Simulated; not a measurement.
# NaN6P, PBE: a self-consistent calculation at fixed positions

Program: an electronic-structure code (development build), plane waves with its own PAW datasets. The cell is a known structure type with other elements put in, then strained and with its atoms displaced. It was generated, and needn't be a real material.

## Input

Lengths are in Å, energies in eV and positions fractional. Keys for the starting density, mixing and convergence are left out.

```yaml
crystal:
  lattice:
    - [0.062205, 3.700772, 3.739222]
    - [3.74785, 0.07915, 3.722277]
    - [3.773242, 3.709219, 0.053758]
  atoms:
    - { symbol: Na, position: [0.502362, 0.501542, 0.50099] }
    - { symbol: "N", position: [0.792786, 0.20394, 0.203056] }
    - { symbol: "N", position: [0.197215, 0.804876, 0.200248] }
    - { symbol: "N", position: [0.203528, 0.794402, 0.797028] }
    - { symbol: "N", position: [0.796208, 0.209462, 0.801411] }
    - { symbol: "N", position: [0.204898, 0.194428, 0.80586] }
    - { symbol: "N", position: [0.791979, 0.803899, 0.20892] }
    - { symbol: P, position: [0.00937, 0.988079, 0.005176] }
kpoints:
  mp_grid: { grid: [4, 4, 4], shift: [0.5, 0.5, 0.5] }
magnetization:
  spin_polarized: false
scf:
  occupations: { method: fermi_dirac }
  lower_state_search: "off"
hamiltonian:
  pseudopotentials: { kind: paw }
  xc: pbe
basis:
  ecutwfc: 420
```

## Result

- Free energy: -4521.3367 eV per cell, -565.1671 eV per atom (its zero depends on the PAW datasets)
- Energy extrapolated to zero smearing: -4521.1921 eV per cell
- Valence electrons: 44
- k-points at the start of the run: 32
- Spin: not polarised

Electrons near each atom are the smooth valence density's integral over a sphere (radii in Å: Na 1.40, N 1.02, P 1.39). The spheres may overlap, only waves up to 11 Å⁻¹ are summed, and the values aren't ionic charges.

| Atom | Electrons |
|---|---|
| Na 1 | 8.90 |
| N 2 | 4.77 |
| N 3 | 5.01 |
| N 4 | 4.84 |
| N 5 | 4.79 |
| N 6 | 4.86 |
| N 7 | 4.86 |
| P 8 | 13.00 |

Long-wave Fourier components of the smooth valence density, as its integral over the cell times exp(-iG·r), in electrons:

| h k l | d, Å | Re | Im |
|---|---|---|---|
| 1 1 1 | 4.347 | 2.78 | 0.07 |
| 0 0 1 | 4.263 | 2.57 | -0.18 |
| 1 0 0 | 4.251 | 2.12 | -0.03 |
| 0 1 0 | 4.224 | 2.63 | 0.29 |
| 0 1 1 | 3.728 | 18.7 | -0.74 |
| 1 1 0 | 3.703 | 18.8 | -0.29 |
| 1 0 1 | 3.664 | 18.7 | -0.68 |
| 1 1 2 | 2.645 | 4.09 | -0.70 |
| 1 2 1 | 2.640 | 4.11 | -0.58 |
| 2 1 1 | 2.630 | 4.01 | -0.12 |
| 1 0 -1 | 2.615 | 3.85 | -0.29 |
| 1 -1 0 | 2.583 | 3.82 | -0.59 |
| 0 1 -1 | 2.580 | 4.07 | 0.15 |
| 1 2 2 | 2.268 | -5.15 | -0.05 |

This state isn't known to be the ground state.
